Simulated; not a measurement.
# Li2PbSiS4F6AgSn, a composed functional: a self-consistent calculation at fixed positions

Program: an electronic-structure code (development build), plane waves with its own PAW datasets. The cell is a stack of two films. It was generated, and needn't be a real material.

## Input

Lengths are in Å, energies in eV and positions fractional. Keys for the starting density, mixing and convergence are left out.

```yaml
crystal:
  lattice:
    - [5.442195, -0.159942, 0.014195]
    - [-2.588408, 4.97947, -0.085211]
    - [0.025972, -0.160689, 10.078936]
  atoms:
    - { symbol: Li, position: [0.23932, 0.031409, 0.498744] }
    - { symbol: Li, position: [0.943544, 0.361988, 0.241482] }
    - { symbol: Pb, position: [0.59199, 0.652803, 0.36101] }
    - { symbol: Si, position: [0.249466, 0.951159, 0.09602] }
    - { symbol: S, position: [0.478489, 0.130941, 0.264181] }
    - { symbol: S, position: [0.073895, 0.630456, 0.45981] }
    - { symbol: S, position: [0.22106, 0.601974, 0.064979] }
    - { symbol: S, position: [0.912374, 0.948244, 0.127248] }
    - { symbol: F, position: [0.488354, 0.628979, 0.741422] }
    - { symbol: F, position: [0.824672, 0.624267, 0.952067] }
    - { symbol: F, position: [0.85582, 0.181921, 0.71593] }
    - { symbol: F, position: [0.518461, 0.977526, 0.942849] }
    - { symbol: F, position: [0.117386, 0.845006, 0.722362] }
    - { symbol: F, position: [0.215873, 0.31146, 0.94963] }
    - { symbol: Ag, position: [0.144668, 0.577091, 0.842312] }
    - { symbol: Sn, position: [0.86229, 0.910896, 0.650437] }
kpoints:
  mp_grid: { grid: [4, 4, 2], shift: [0.0, 0.5, 0.0] }
magnetization:
  spin_polarized: false
scf:
  occupations: { method: fermi_dirac, width: 0.0468 }
  lower_state_search: "off"
hamiltonian:
  pseudopotentials: { kind: paw }
  xc:
    exchange: { pbe: { weight: 1.0, kappa: 1.151, mu: 0.2174 } }
    correlation: pbe
basis:
  ecutwfc: 420
```

## Result

- Free energy: -35042.9714 eV per cell, -2190.1857 eV per atom (its zero depends on the PAW datasets)
- Energy extrapolated to zero smearing: -35042.9456 eV per cell
- Valence electrons: 123
- k-points at the start of the run: 16
- Spin: not polarised

Electrons near each atom are the smooth valence density's integral over a sphere (radii in Å: Li 1.40, Pb 1.40, Si 1.40, S 1.32, F 0.96, Ag 1.40, Sn 1.40). The spheres may overlap, only waves up to 11 Å⁻¹ are summed, and the values aren't ionic charges.

| Atom | Electrons |
|---|---|
| Li 1 | 3.22 |
| Li 2 | 3.07 |
| Pb 3 | 11.89 |
| Si 4 | 4.82 |
| S 5 | 5.53 |
| S 6 | 5.34 |
| S 7 | 5.76 |
| S 8 | 5.55 |
| F 9 | 6.73 |
| F 10 | 6.62 |
| F 11 | 6.95 |
| F 12 | 6.65 |
| F 13 | 6.89 |
| F 14 | 6.69 |
| Ag 15 | 18.41 |
| Sn 16 | 13.76 |

Long-wave Fourier components of the smooth valence density, as its integral over the cell times exp(-iG·r), in electrons:

| h k l | d, Å | Re | Im |
|---|---|---|---|
| 0 0 1 | 10.075 | 13.9 | 24.7 |
| 0 0 2 | 5.037 | -11.3 | 13.9 |
| 0 1 0 | 4.899 | -6.24 | 28.3 |
| 1 -1 0 | 4.764 | -0.99 | 12.6 |
| 1 0 0 | 4.755 | 14.6 | -6.15 |
| 0 1 -1 | 4.462 | 0.71 | -2.46 |
| 0 1 1 | 4.352 | -18.6 | -5.22 |
| 1 -1 1 | 4.341 | -25.9 | -3.13 |
| 1 0 -1 | 4.318 | -3.06 | -33.1 |
| 1 0 1 | 4.283 | 9.12 | 4.43 |
| 1 -1 -1 | 4.273 | -3.79 | 9.79 |
| 0 1 -2 | 3.569 | 4.80 | 26.2 |
| 1 -1 2 | 3.497 | -1.36 | -22.0 |
| 1 0 -2 | 3.476 | -13.4 | 7.07 |

This state isn't known to be the ground state.
